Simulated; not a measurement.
# Ba3In2Br2O4, r2SCAN: a self-consistent calculation at fixed positions

Program: an electronic-structure code (development build), plane waves with its own PAW datasets. The cell is a crystal's, with a point defect. It was generated, and needn't be a real material.

## Input

Lengths are in Å, energies in eV and positions fractional. Keys for the starting density, mixing and convergence are left out.

```yaml
crystal:
  lattice:
    - [0.037594, 4.19618, -0.086781]
    - [4.148976, 0.037594, -0.042898]
    - [2.223632, 2.38057, -12.879777]
  atoms:
    - { symbol: Ba, position: [0.502681, 0.549582, 0.989868] }
    - { symbol: Ba, position: [0.311183, 0.397026, 0.293601] }
    - { symbol: Ba, position: [0.607917, 0.694492, 0.689349] }
    - { symbol: In, position: [0.051555, 0.053797, 0.839254] }
    - { symbol: In, position: [0.887719, 0.908179, 0.162777] }
    - { symbol: Br, position: [0.250431, 0.195864, 0.596072] }
    - { symbol: Br, position: [0.803667, 0.810919, 0.410163] }
    - { symbol: O, position: [0.630936, 0.09685, 0.799149] }
    - { symbol: O, position: [0.12505, 0.607261, 0.815263] }
    - { symbol: O, position: [0.376094, 0.883866, 0.178936] }
    - { symbol: O, position: [0.996314, 0.000965, 0.013265] }
kpoints:
  mp_grid: { grid: [5, 5, 2], shift: [0.0, 0.5, 0.5] }
magnetization:
  spin_polarized: false
scf:
  occupations: { method: fermi_dirac }
  lower_state_search: "off"
hamiltonian:
  pseudopotentials: { kind: paw }
  xc: r2scan
basis:
  ecutwfc: 500
```

## Result

- Free energy: -36987.8030 eV per cell, -3362.5275 eV per atom (its zero depends on the PAW datasets)
- Energy extrapolated to zero smearing: -36987.7841 eV per cell
- Valence electrons: 94
- k-points at the start of the run: 25
- Spin: not polarised

Electrons near each atom are the smooth valence density's integral over a sphere (radii in Å: Ba 1.40, In 1.40, Br 1.40, O 0.95). The spheres may overlap, only waves up to 11 Å⁻¹ are summed, and the values aren't ionic charges.

| Atom | Electrons |
|---|---|
| Ba 1 | 7.35 |
| Ba 2 | 7.51 |
| Ba 3 | 7.57 |
| In 4 | 11.87 |
| In 5 | 11.91 |
| Br 6 | 6.23 |
| Br 7 | 6.17 |
| O 8 | 5.76 |
| O 9 | 5.77 |
| O 10 | 5.75 |
| O 11 | 5.73 |

Long-wave Fourier components of the smooth valence density, as its integral over the cell times exp(-iG·r), in electrons:

| h k l | d, Å | Re | Im |
|---|---|---|---|
| 0 0 1 | 12.805 | 17.9 | 5.62 |
| 0 0 2 | 6.402 | -16.5 | 1.56 |
| 0 0 3 | 4.268 | -12.1 | -2.22 |
| 1 0 1 | 4.165 | 9.04 | 1.18 |
| 1 0 0 | 4.111 | 7.63 | -1.95 |
| 0 1 1 | 4.107 | 16.1 | 2.65 |
| 0 1 0 | 4.082 | 17.9 | 9.17 |
| 1 0 2 | 3.826 | 3.71 | 8.64 |
| 0 1 2 | 3.760 | 2.55 | -6.71 |
| 1 0 -1 | 3.704 | 6.85 | -1.18 |
| 0 1 -1 | 3.702 | 2.87 | 4.22 |
| 1 0 3 | 3.312 | -1.60 | -2.11 |
| 0 1 3 | 3.255 | -11.0 | -6.57 |
| 0 0 4 | 3.201 | -3.72 | -3.96 |

This state isn't known to be the ground state.
